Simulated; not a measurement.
# SbSi, a composed functional: a self-consistent calculation at fixed positions

Program: an electronic-structure code (development build), plane waves with its own PAW datasets. The cell is a known structure type with other elements put in, at an estimated volume. It was generated, and needn't be a real material.

## Input

Lengths are in Å, energies in eV and positions fractional. Keys for the starting density, mixing and convergence are left out.

```yaml
crystal:
  lattice:
    - [0.0, 3.038066, 3.038066]
    - [3.038066, 0.0, 3.038066]
    - [3.038066, 3.038066, 0.0]
  atoms:
    - { symbol: Sb, position: [0.25, 0.25, 0.25] }
    - { symbol: Si, position: [0.0, 0.0, 0.0] }
kpoints:
  mp_grid: { grid: [5, 5, 5], shift: [0.0, 0.0, 0.0] }
magnetization:
  spin_polarized: false
scf:
  occupations: { method: fermi_dirac, width: 0.1357 }
  lower_state_search: "off"
hamiltonian:
  pseudopotentials: { kind: paw }
  xc:
    exchange: { pbe: { weight: 1.0, kappa: 0.69, mu: 0.248 } }
    correlation: pbesol
basis:
  ecutwfc: 420
```

## Result

- Free energy: -7155.8024 eV per cell, -3577.9012 eV per atom (its zero depends on the PAW datasets)
- Energy extrapolated to zero smearing: -7155.7465 eV per cell
- Valence electrons: 19
- k-points at the start of the run: 10
- Spin: not polarised

Electrons near each atom are the smooth valence density's integral over a sphere (radii in Å: Sb 1.40, Si 1.40). The spheres may overlap, only waves up to 11 Å⁻¹ are summed, and the values aren't ionic charges.

| Atom | Electrons |
|---|---|
| Sb 1 | 13.20 |
| Si 2 | 3.25 |

Long-wave Fourier components of the smooth valence density, as its integral over the cell times exp(-iG·r), in electrons:

| h k l | d, Å | Re | Im |
|---|---|---|---|
| 0 0 1 | 3.508 | 1.54 | -9.97 |
| 0 1 0 | 3.508 | 1.54 | -9.97 |
| 1 0 0 | 3.508 | 1.54 | -9.97 |
| 1 1 1 | 3.508 | 1.54 | 9.97 |
| 0 1 1 | 3.038 | -7.87 | 0.00 |
| 1 0 1 | 3.038 | -7.87 | 0.00 |
| 1 1 0 | 3.038 | -7.87 | 0.00 |
| 0 1 -1 | 2.148 | 6.55 | 0.00 |
| 1 0 -1 | 2.148 | 6.55 | 0.00 |
| 1 1 2 | 2.148 | 6.55 | 0.00 |
| 1 2 1 | 2.148 | 6.55 | 0.00 |
| 1 -1 0 | 2.148 | 6.55 | 0.00 |
| 2 1 1 | 2.148 | 6.55 | 0.00 |
| 1 1 -1 | 1.832 | -0.12 | -5.18 |

This state isn't known to be the ground state.
